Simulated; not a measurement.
# MoCl6K2, a composed functional: a self-consistent calculation at fixed positions

Program: an electronic-structure code (development build), plane waves with its own PAW datasets. The cell is strained, with displaced atoms. It was generated, and needn't be a real material.

## Input

Lengths are in Å, energies in eV and positions fractional. Keys for the starting density, mixing and convergence are left out.

```yaml
crystal:
  lattice:
    - [0.01517, 5.13615, 5.244592]
    - [5.042889, 0.149216, 5.110546]
    - [5.052603, 5.011817, 0.139502]
  atoms:
    - { symbol: Mo, position: [0.993106, 0.007334, 0.008563] }
    - { symbol: Cl, position: [0.775438, 0.230501, 0.25379] }
    - { symbol: Cl, position: [0.228157, 0.763067, 0.267268] }
    - { symbol: Cl, position: [0.22801, 0.784906, 0.766565] }
    - { symbol: Cl, position: [0.735371, 0.22751, 0.817046] }
    - { symbol: Cl, position: [0.248193, 0.237491, 0.763755] }
    - { symbol: Cl, position: [0.809848, 0.75755, 0.16529] }
    - { symbol: K, position: [0.216314, 0.302814, 0.236212] }
    - { symbol: K, position: [0.723971, 0.75893, 0.756208] }
kpoints:
  mp_grid: { grid: [3, 3, 3], shift: [0.5, 0.0, 0.5] }
magnetization:
  spin_polarized: false
scf:
  occupations: { method: fermi_dirac }
  lower_state_search: "off"
hamiltonian:
  pseudopotentials: { kind: paw }
  xc: { exchange: r2scan, correlation: pbesol }
basis:
  ecutwfc: 500
```

## Result

- Free energy: -14599.6243 eV per cell, -1622.1805 eV per atom (its zero depends on the PAW datasets)
- Energy extrapolated to zero smearing: -14599.4585 eV per cell
- Valence electrons: 74
- k-points at the start of the run: 14
- Spin: not polarised

Electrons near each atom are the smooth valence density's integral over a sphere (radii in Å: Mo 1.40, Cl 1.28, K 1.40). The spheres may overlap, only waves up to 11 Å⁻¹ are summed, and the values aren't ionic charges.

| Atom | Electrons |
|---|---|
| Mo 1 | 12.64 |
| Cl 2 | 6.28 |
| Cl 3 | 6.25 |
| Cl 4 | 6.30 |
| Cl 5 | 6.33 |
| Cl 6 | 6.24 |
| Cl 7 | 6.35 |
| K 8 | 7.79 |
| K 9 | 7.78 |

Long-wave Fourier components of the smooth valence density, as its integral over the cell times exp(-iG·r), in electrons:

| h k l | d, Å | Re | Im |
|---|---|---|---|
| 1 1 1 | 5.945 | 13.2 | -0.94 |
| 1 0 0 | 5.921 | 16.2 | 0.05 |
| 0 0 1 | 5.731 | 18.0 | -0.32 |
| 0 1 0 | 5.715 | 13.4 | -0.16 |
| 1 1 0 | 5.102 | 8.55 | 2.78 |
| 0 1 1 | 5.040 | 7.67 | 2.44 |
| 1 0 1 | 4.994 | 8.51 | -1.77 |
| 2 1 1 | 3.670 | 11.6 | 2.28 |
| 1 2 1 | 3.587 | 11.5 | -2.88 |
| 1 0 -1 | 3.584 | 12.6 | 8.51 |
| 1 1 2 | 3.556 | 11.7 | 6.53 |
| 1 -1 0 | 3.539 | 10.9 | 2.30 |
| 0 1 -1 | 3.476 | 12.2 | -2.98 |
| 2 2 1 | 3.116 | 5.11 | -0.42 |

This state isn't known to be the ground state.
